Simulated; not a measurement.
# CsHgCl3, HSE06: a self-consistent calculation at fixed positions

Program: an electronic-structure code (development build), plane waves with its own PAW datasets. The cell matches entry 1010121 of the Crystallography Open Database, at 1.044 times its volume per atom.

## Input

Lengths are in Å, energies in eV and positions fractional. Keys for the starting density, mixing and convergence are left out.

```yaml
crystal:
  lattice:
    - [5.519039, 0.0, 0.0]
    - [0.0, 5.519039, 0.0]
    - [0.0, 0.0, 5.519039]
  atoms:
    - { symbol: Cs, position: [0.0, 0.0, 0.0] }
    - { symbol: Hg, position: [0.5, 0.5, 0.5] }
    - { symbol: Cl, position: [0.0, 0.5, 0.5] }
    - { symbol: Cl, position: [0.5, 0.0, 0.5] }
    - { symbol: Cl, position: [0.5, 0.5, 0.0] }
kpoints:
  mp_grid: { grid: [2, 2, 2], shift: [0, 0, 0] }
magnetization:
  spin_polarized: false
scf:
  occupations: { method: fermi_dirac }
hamiltonian:
  pseudopotentials: { kind: paw }
  xc: hse06
basis:
  ecutwfc: 420
```

## Result

The hybrid ran on the mesh above. Its free energy and density were then corrected to a 3×3×3 mesh, by adding the change that a PBE run showed between the two meshes.

- Free energy: -22738.7600 eV per cell, -4547.7520 eV per atom (its zero depends on the PAW datasets)
- Valence electrons: 50
- k-points at the start of the run: 4
- Spin: not polarised

Electrons near each atom are the smooth valence density's integral over a sphere (radii in Å: Cs 1.40, Hg 1.40, Cl 1.28). The spheres may overlap, only waves up to 11 Å⁻¹ are summed, and the values aren't ionic charges.

| Atom | Electrons |
|---|---|
| Cs 1 | 6.67 |
| Hg 2 | 18.24 |
| Cl 3 | 6.19 |
| Cl 4 | 6.19 |
| Cl 5 | 6.19 |

Long-wave Fourier components of the smooth valence density, as its integral over the cell times exp(-iG·r), in electrons:

| h k l | d, Å | Re | Im |
|---|---|---|---|
| 0 0 1 | 5.519 | -16.5 | 0.00 |
| 0 1 0 | 5.519 | -16.5 | 0.00 |
| 1 0 0 | 5.519 | -16.5 | 0.00 |
| 0 1 1 | 3.902 | 14.5 | 0.00 |
| 0 1 -1 | 3.902 | 14.5 | 0.00 |
| 1 0 1 | 3.902 | 14.5 | 0.00 |
| 1 0 -1 | 3.902 | 14.5 | 0.00 |
| 1 1 0 | 3.902 | 14.5 | 0.00 |
| 1 -1 0 | 3.902 | 14.5 | 0.00 |
| 1 1 1 | 3.186 | 1.80 | 0.00 |
| 1 1 -1 | 3.186 | 1.80 | 0.00 |
| 1 -1 1 | 3.186 | 1.80 | 0.00 |
| 1 -1 -1 | 3.186 | 1.80 | 0.00 |
| 0 0 2 | 2.760 | 23.3 | 0.00 |

This state isn't known to be the ground state.
